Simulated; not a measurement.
# Ag2S2Tl, PBE: a self-consistent calculation at fixed positions

Program: an electronic-structure code (development build), plane waves with its own PAW datasets. The cell is a known structure type with other elements put in, at an estimated volume. It was generated, and needn't be a real material.

## Input

Lengths are in Å, energies in eV and positions fractional. Keys for the starting density, mixing and convergence are left out.

```yaml
crystal:
  lattice:
    - [0.0, 4.030492, 0.0]
    - [4.030492, 0.0, 0.0]
    - [2.015246, 2.015246, -6.786575]
  atoms:
    - { symbol: Ag, position: [0.75, 0.25, 0.5] }
    - { symbol: Ag, position: [0.25, 0.75, 0.5] }
    - { symbol: S, position: [0.36, 0.36, 0.28] }
    - { symbol: S, position: [0.64, 0.64, 0.72] }
    - { symbol: Tl, position: [0.0, 0.0, 0.0] }
kpoints:
  mp_grid: { grid: [5, 5, 3], shift: [0.0, 0.0, 0.5] }
magnetization:
  spin_polarized: false
scf:
  occupations: { method: fermi_dirac }
  lower_state_search: "off"
hamiltonian:
  pseudopotentials: { kind: paw }
  xc: pbe
basis:
  ecutwfc: 420
```

## Result

- Free energy: -28429.4801 eV per cell, -5685.8960 eV per atom (its zero depends on the PAW datasets)
- Energy extrapolated to zero smearing: -28429.4234 eV per cell
- Valence electrons: 63
- k-points at the start of the run: 24
- Spin: not polarised

Electrons near each atom are the smooth valence density's integral over a sphere (radii in Å: Ag 1.40, S 1.32, Tl 1.40). The spheres may overlap, only waves up to 11 Å⁻¹ are summed, and the values aren't ionic charges.

| Atom | Electrons |
|---|---|
| Ag 1 | 18.23 |
| Ag 2 | 18.23 |
| S 3 | 5.32 |
| S 4 | 5.32 |
| Tl 5 | 11.11 |

Long-wave Fourier components of the smooth valence density, as its integral over the cell times exp(-iG·r), in electrons:

| h k l | d, Å | Re | Im |
|---|---|---|---|
| 0 0 1 | 6.787 | -25.4 | 0.00 |
| 0 1 0 | 3.864 | 3.88 | 0.00 |
| 0 1 1 | 3.864 | 3.88 | 0.00 |
| 1 0 0 | 3.864 | 3.88 | 0.00 |
| 1 0 1 | 3.864 | 3.88 | 0.00 |
| 0 0 2 | 3.393 | 29.2 | 0.00 |
| 0 1 2 | 3.010 | 11.5 | 0.00 |
| 0 1 -1 | 3.010 | 11.5 | 0.00 |
| 1 0 2 | 3.010 | 11.5 | 0.00 |
| 1 0 -1 | 3.010 | 11.5 | 0.00 |
| 1 1 1 | 2.850 | -13.0 | 0.00 |
| 1 -1 0 | 2.850 | -13.0 | 0.00 |
| 1 1 0 | 2.628 | 27.9 | 0.00 |
| 1 1 2 | 2.628 | 27.9 | 0.00 |

This state isn't known to be the ground state.
